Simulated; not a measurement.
# KAuF6, PBE: a self-consistent calculation at fixed positions

Program: an electronic-structure code (development build), plane waves with its own PAW datasets. The cell is strained, with displaced atoms. It was generated, and needn't be a real material.

## Input

Lengths are in Å, energies in eV and positions fractional. Keys for the starting density, mixing and convergence are left out.

```yaml
crystal:
  lattice:
    - [3.787012, 2.199751, 2.499884]
    - [-3.663749, 2.037312, 2.454573]
    - [-0.079046, -4.32674, 2.556812]
  atoms:
    - { symbol: K, position: [0.522212, 0.526156, 0.517318] }
    - { symbol: Au, position: [0.953386, 0.040536, 0.979543] }
    - { symbol: F, position: [0.316045, 0.264645, 0.949661] }
    - { symbol: F, position: [0.94833, 0.294808, 0.275187] }
    - { symbol: F, position: [0.260114, 0.957871, 0.299818] }
    - { symbol: F, position: [0.063019, 0.707763, 0.739496] }
    - { symbol: F, position: [0.712961, 0.703892, 0.069025] }
    - { symbol: F, position: [0.716915, 0.042653, 0.719287] }
kpoints:
  mp_grid: { grid: [4, 4, 4], shift: [0.5, 0.0, 0.0] }
magnetization:
  spin_polarized: false
scf:
  occupations: { method: fermi_dirac }
  lower_state_search: "off"
hamiltonian:
  pseudopotentials: { kind: paw }
  xc: pbe
basis:
  ecutwfc: 420
```

## Result

- Free energy: -19529.3826 eV per cell, -2441.1728 eV per atom (its zero depends on the PAW datasets)
- Energy extrapolated to zero smearing: -19529.3754 eV per cell
- Valence electrons: 70
- k-points at the start of the run: 32
- Spin: not polarised

Electrons near each atom are the smooth valence density's integral over a sphere (radii in Å: K 1.40, Au 1.40, F 0.96). The spheres may overlap, only waves up to 11 Å⁻¹ are summed, and the values aren't ionic charges.

| Atom | Electrons |
|---|---|
| K 1 | 7.82 |
| Au 2 | 18.89 |
| F 3 | 6.59 |
| F 4 | 6.69 |
| F 5 | 6.59 |
| F 6 | 6.59 |
| F 7 | 6.60 |
| F 8 | 6.96 |

Long-wave Fourier components of the smooth valence density, as the integral over the cell of the density times exp(-iG·r), in electrons:

| h k l | d, Å | Re | Im |
|---|---|---|---|
| 0 0 1 | 4.949 | 15.5 | 2.17 |
| 1 0 0 | 4.942 | 13.9 | 4.97 |
| 0 1 0 | 4.784 | 14.2 | -2.73 |
| 1 0 -1 | 3.792 | 17.8 | 3.72 |
| 1 -1 0 | 3.723 | 17.1 | 4.49 |
| 0 1 -1 | 3.650 | 17.5 | -5.98 |
| 0 1 1 | 3.262 | 8.98 | -2.38 |
| 1 0 1 | 3.262 | 9.18 | 3.18 |
| 1 1 0 | 3.209 | 9.73 | -1.19 |
| 1 -1 -1 | 3.012 | 17.3 | 4.06 |
| 1 -1 1 | 2.939 | 14.5 | 4.17 |
| 1 1 -1 | 2.933 | 19.7 | 0.82 |
| 1 1 1 | 2.503 | -23.2 | 4.52 |
| 0 0 2 | 2.474 | 2.37 | 2.59 |

This state isn't known to be the ground state.
